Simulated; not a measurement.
# Rh3CaB2, a composed functional: a self-consistent calculation at fixed positions

Program: an electronic-structure code (development build), plane waves with its own PAW datasets. The cell is strained, with displaced atoms. It was generated, and needn't be a real material.

## Input

Lengths are in Å, energies in eV and positions fractional. Keys for the starting density, mixing and convergence are left out.

```yaml
crystal:
  lattice:
    - [5.681826, -0.022658, 0.022978]
    - [-2.860535, 4.89391, -0.048878]
    - [0.012083, -0.022702, 2.91863]
  atoms:
    - { symbol: Rh, position: [0.530044, 0.975122, 0.955541] }
    - { symbol: Rh, position: [0.506227, 0.494978, 0.933679] }
    - { symbol: Rh, position: [0.005653, 0.538354, 0.019601] }
    - { symbol: Ca, position: [0.010188, 0.022075, 0.415065] }
    - { symbol: B, position: [0.335612, 0.667717, 0.482033] }
    - { symbol: B, position: [0.717777, 0.361029, 0.506197] }
kpoints:
  mp_grid: { grid: [4, 4, 6], shift: [0.5, 0.5, 0.5] }
magnetization:
  spin_polarized: false
scf:
  occupations: { method: fermi_dirac }
  lower_state_search: "off"
hamiltonian:
  pseudopotentials: { kind: paw }
  xc: { exchange: { rpw86: 0.65, slater: 0.35 }, correlation: pbe }
basis:
  ecutwfc: 420
```

## Result

- Free energy: -21228.1567 eV per cell, -3538.0261 eV per atom (its zero depends on the PAW datasets)
- Energy extrapolated to zero smearing: -21228.1318 eV per cell
- Valence electrons: 67
- k-points at the start of the run: 48
- Spin: not polarised

Electrons near each atom are the smooth valence density's integral over a sphere (radii in Å: Rh 1.40, Ca 1.40, B 1.15). The spheres may overlap, only waves up to 11 Å⁻¹ are summed, and the values aren't ionic charges.

| Atom | Electrons |
|---|---|
| Rh 1 | 16.54 |
| Rh 2 | 16.50 |
| Rh 3 | 16.73 |
| Ca 4 | 8.59 |
| B 5 | 3.14 |
| B 6 | 3.08 |

Long-wave Fourier components of the smooth valence density, as its integral over the cell times exp(-iG·r), in electrons:

| h k l | d, Å | Re | Im |
|---|---|---|---|
| 1 -1 0 | 4.928 | -7.82 | 1.68 |
| 1 0 0 | 4.894 | -7.81 | 2.49 |
| 0 1 0 | 4.882 | -8.76 | 4.30 |
| 0 0 1 | 2.918 | 22.6 | 2.94 |
| 2 -1 0 | 2.841 | -3.89 | -6.29 |
| 1 -2 0 | 2.834 | -2.35 | 11.5 |
| 1 1 0 | 2.814 | -2.46 | 1.30 |
| 1 -1 1 | 2.527 | -12.3 | 0.14 |
| 0 1 -1 | 2.522 | -11.1 | 6.21 |
| 1 0 -1 | 2.507 | -10.2 | 11.4 |
| 1 0 1 | 2.506 | -12.1 | -7.80 |
| 1 -1 -1 | 2.495 | -11.1 | 0.15 |
| 0 1 1 | 2.488 | -11.4 | 1.18 |
| 2 -2 0 | 2.464 | 27.3 | -2.54 |

This state isn't known to be the ground state.
